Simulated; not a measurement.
# HSiGaCa, r2SCAN: a self-consistent calculation at fixed positions

Program: an electronic-structure code (development build), plane waves with its own PAW datasets. The cell is strained, with displaced atoms. It was generated, and needn't be a real material.

## Input

Lengths are in Å, energies in eV and positions fractional. Keys for the starting density, mixing and convergence are left out.

```yaml
crystal:
  lattice:
    - [4.099646, -0.01359, 0.00227]
    - [-2.061592, 3.589438, 0.007122]
    - [0.002642, 0.0111, 4.830401]
  atoms:
    - { symbol: H, position: [0.666421, 0.335757, 0.922879] }
    - { symbol: Si, position: [0.321332, 0.665712, 0.432599] }
    - { symbol: Ga, position: [0.665318, 0.33312, 0.545412] }
    - { symbol: Ca, position: [0.002718, 0.004639, 0.009609] }
kpoints:
  mp_grid: { grid: [5, 5, 4], shift: [0.0, 0.0, 0.5] }
magnetization:
  spin_polarized: false
scf:
  occupations: { method: fermi_dirac }
  lower_state_search: "off"
hamiltonian:
  pseudopotentials: { kind: paw }
  xc: r2scan
basis:
  ecutwfc: 500
```

## Result

- Free energy: -6268.7028 eV per cell, -1567.1757 eV per atom (its zero depends on the PAW datasets)
- Energy extrapolated to zero smearing: -6268.7019 eV per cell
- Valence electrons: 28
- k-points at the start of the run: 50
- Spin: not polarised

Electrons near each atom are the smooth valence density's integral over a sphere (radii in Å: H 0.66, Si 1.40, Ga 1.40, Ca 1.40). The spheres may overlap, only waves up to 11 Å⁻¹ are summed, and the values aren't ionic charges.

| Atom | Electrons |
|---|---|
| H 1 | 0.66 |
| Si 2 | 3.40 |
| Ga 3 | 12.26 |
| Ca 4 | 8.39 |

Long-wave Fourier components of the smooth valence density, as its integral over the cell times exp(-iG·r), in electrons:

| h k l | d, Å | Re | Im |
|---|---|---|---|
| 0 0 1 | 4.830 | -4.56 | 2.00 |
| 0 1 0 | 3.583 | 0.08 | -7.99 |
| 1 -1 0 | 3.568 | 0.06 | -7.82 |
| 1 0 0 | 3.548 | 0.12 | 7.57 |
| 0 1 1 | 2.884 | 12.6 | 4.43 |
| 1 -1 -1 | 2.872 | 6.93 | 7.70 |
| 0 1 -1 | 2.871 | 6.92 | 7.48 |
| 1 -1 1 | 2.868 | 12.5 | 4.73 |
| 1 0 1 | 2.864 | 6.90 | -7.69 |
| 1 0 -1 | 2.855 | 12.5 | -4.54 |
| 0 0 2 | 2.415 | 11.9 | -4.08 |
| 1 -2 0 | 2.070 | 11.4 | 0.21 |
| 1 1 0 | 2.058 | 11.3 | -0.11 |
| 2 -1 0 | 2.050 | 11.2 | 0.10 |

This state isn't known to be the ground state.
